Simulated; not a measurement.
# I2Li2O4H8, a composed functional: a self-consistent calculation at fixed positions

Program: an electronic-structure code (development build), plane waves with its own PAW datasets. The cell is disordered. It was generated, and needn't be a real material.

## Input

Lengths are in Å, energies in eV and positions fractional. Keys for the starting density, mixing and convergence are left out.

```yaml
crystal:
  lattice:
    - [5.420339, 0.798066, -0.668686]
    - [0.047879, 5.47084, 0.804923]
    - [-0.114284, 0.380006, 7.267273]
  atoms:
    - { symbol: I, position: [0.051867, 0.51943, 0.305075] }
    - { symbol: I, position: [0.088915, 0.112031, 0.839126] }
    - { symbol: Li, position: [0.822228, 0.015349, 0.434775] }
    - { symbol: Li, position: [0.525065, 0.34224, 0.655983] }
    - { symbol: O, position: [0.250476, 0.767595, 0.640893] }
    - { symbol: O, position: [0.760497, 0.341079, 0.03642] }
    - { symbol: O, position: [0.977976, 0.628892, 0.872616] }
    - { symbol: O, position: [0.17345, 0.99145, 0.22136] }
    - { symbol: H, position: [0.402733, 0.190353, 0.298066] }
    - { symbol: H, position: [0.419854, 0.898572, 0.439501] }
    - { symbol: H, position: [0.628506, 0.658147, 0.418376] }
    - { symbol: H, position: [0.239853, 0.106295, 0.516074] }
    - { symbol: H, position: [0.28629, 0.480711, 0.037891] }
    - { symbol: H, position: [0.500998, 0.598608, 0.888109] }
    - { symbol: H, position: [0.888445, 0.544541, 0.630955] }
    - { symbol: H, position: [0.444903, 0.873309, 0.103575] }
kpoints:
  mp_grid: { grid: [4, 4, 3], shift: [0.5, 0.5, 0.5] }
magnetization:
  spin_polarized: false
scf:
  occupations: { method: gaussian, width: 0.0884 }
  lower_state_search: "off"
hamiltonian:
  pseudopotentials: { kind: paw }
  xc:
    exchange: { pbe: { weight: 1.0, kappa: 1.09, mu: 0.2775 } }
    correlation: pbe
basis:
  ecutwfc: 420
```

## Result

- Free energy: -17952.3761 eV per cell, -1122.0235 eV per atom (its zero depends on the PAW datasets)
- Energy extrapolated to zero smearing: -17952.3555 eV per cell
- Valence electrons: 72
- k-points at the start of the run: 24
- Spin: not polarised

Electrons near each atom are the smooth valence density's integral over a sphere (radii in Å: I 1.40, Li 1.40, O 0.95, H 0.66). The spheres may overlap, only waves up to 11 Å⁻¹ are summed, and the values aren't ionic charges.

| Atom | Electrons |
|---|---|
| I 1 | 14.84 |
| I 2 | 14.79 |
| Li 3 | 2.30 |
| Li 4 | 2.29 |
| O 5 | 5.30 |
| O 6 | 5.24 |
| O 7 | 5.22 |
| O 8 | 5.30 |
| H 9 | 0.47 |
| H 10 | 0.43 |
| H 11 | 0.52 |
| H 12 | 0.46 |
| H 13 | 0.41 |
| H 14 | 0.40 |
| H 15 | 0.44 |
| H 16 | 0.42 |

Long-wave Fourier components of the smooth valence density, as its integral over the cell times exp(-iG·r), in electrons:

| h k l | d, Å | Re | Im |
|---|---|---|---|
| 0 0 1 | 7.044 | 5.01 | 0.19 |
| 1 0 0 | 5.399 | 29.2 | -15.3 |
| 0 1 0 | 5.348 | -3.51 | -3.18 |
| 0 1 1 | 4.792 | 5.01 | 2.32 |
| 1 0 -1 | 4.660 | 4.24 | 5.11 |
| 1 1 0 | 4.155 | 1.01 | -10.5 |
| 1 0 1 | 3.989 | 7.21 | 2.03 |
| 0 1 -1 | 3.873 | 0.42 | -17.9 |
| 1 1 1 | 3.654 | 11.1 | 2.71 |
| 1 -1 0 | 3.522 | -7.67 | -7.32 |
| 0 0 2 | 3.522 | -12.6 | 13.7 |
| 1 -1 -1 | 3.518 | 4.58 | -17.9 |
| 1 1 -1 | 3.509 | -2.99 | -20.6 |
| 0 1 2 | 3.289 | 3.13 | -2.69 |

This state isn't known to be the ground state.
